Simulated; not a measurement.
# Er3Ge2NiAl3, PBE: a self-consistent calculation at fixed positions

Program: an electronic-structure code (development build), plane waves with its own PAW datasets. The cell is a slab in vacuum. It was generated, and needn't be a real material.

## Input

Lengths are in Å, energies in eV and positions fractional. Keys for the starting density, mixing and convergence are left out.

```yaml
crystal:
  lattice:
    - [6.844702, 0.0, 0.0]
    - [-0.02118, -4.16046, 0.0]
    - [0.0, 0.0, 21.7048563]
  atoms:
    - { symbol: Er, position: [0.777658, 0.479944, 0.44893628] }
    - { symbol: Er, position: [0.854573, 0.521208, 0.60838257] }
    - { symbol: Er, position: [0.25382, 0.458607, 0.49361848] }
    - { symbol: Ge, position: [0.421196, 0.979622, 0.42565049] }
    - { symbol: Ge, position: [0.980361, 0.96626, 0.52645219] }
    - { symbol: Ni, position: [0.467951, 0.523951, 0.59742784] }
    - { symbol: Al, position: [0.198218, 0.08108, 0.60116939] }
    - { symbol: Al, position: [0.060582, 0.007293, 0.39161743] }
    - { symbol: Al, position: [0.592347, 0.974891, 0.56405505] }
  symmetry: { detect: false, time_reversal: true }
kpoints:
  mp_grid: { grid: [3, 4, 1], shift: [0.0, 0.5, 0.0] }
magnetization:
  spin_polarized: true
scf:
  occupations: { method: fermi_dirac }
  lower_state_search: "off"
hamiltonian:
  pseudopotentials: { kind: paw }
  xc: pbe
efield:
  axis: 3
  dipole_correction: true
basis:
  ecutwfc: 420
```

## Result

- Free energy: -52303.3197 eV per cell, -5811.4800 eV per atom (its zero depends on the PAW datasets)
- Energy extrapolated to zero smearing: -52303.0557 eV per cell
- Valence electrons: 121
- k-points at the start of the run: 6
- Spin: collinear
- Total spin moment of the cell: about 7.9 μB

Electrons near each atom are the smooth valence density's integral over a sphere (radii in Å: Er 1.40, Ge 1.40, Ni 1.38, Al 1.40). The spheres may overlap, only waves up to 11 Å⁻¹ are summed, and the values aren't ionic charges. The spin moments are the program's own, from other spheres that don't overlap.

| Atom | Electrons | Spin moment, μB |
|---|---|---|
| Er 1 | 19.89 | 2.52 |
| Er 2 | 20.08 | 2.51 |
| Er 3 | 20.08 | 2.63 |
| Ge 4 | 12.90 | 0.01 |
| Ge 5 | 13.33 | 0.00 |
| Ni 6 | 17.70 | 0.04 |
| Al 7 | 2.19 | 0.01 |
| Al 8 | 1.86 | 0.00 |
| Al 9 | 2.30 | 0.00 |

Long-wave Fourier components of the smooth valence density, as its integral over the cell times exp(-iG·r), in electrons:

| h k l | d, Å | Re | Im |
|---|---|---|---|
| 0 0 1 | 21.705 | -107 | 13.3 |
| 0 0 2 | 10.852 | 72.4 | -18.3 |
| 0 0 3 | 7.235 | -30.5 | 11.3 |
| 1 0 0 | 6.845 | 0.69 | 5.62 |
| 1 0 1 | 6.528 | -6.64 | -0.35 |
| 1 0 -1 | 6.528 | 3.78 | -5.54 |
| 1 0 2 | 5.789 | 10.7 | -8.66 |
| 1 0 -2 | 5.789 | -3.13 | 0.80 |
| 0 0 4 | 5.426 | -3.04 | 4.79 |
| 1 0 3 | 4.972 | -11.5 | 18.3 |
| 1 0 -3 | 4.972 | -4.25 | 5.93 |
| 0 0 5 | 4.341 | 19.6 | -22.4 |
| 1 0 4 | 4.252 | 9.44 | -25.4 |
| 1 0 -4 | 4.252 | 16.4 | -11.3 |

This state isn't known to be the ground state. An open f shell has many self-consistent states, and a run often ends in a higher one.
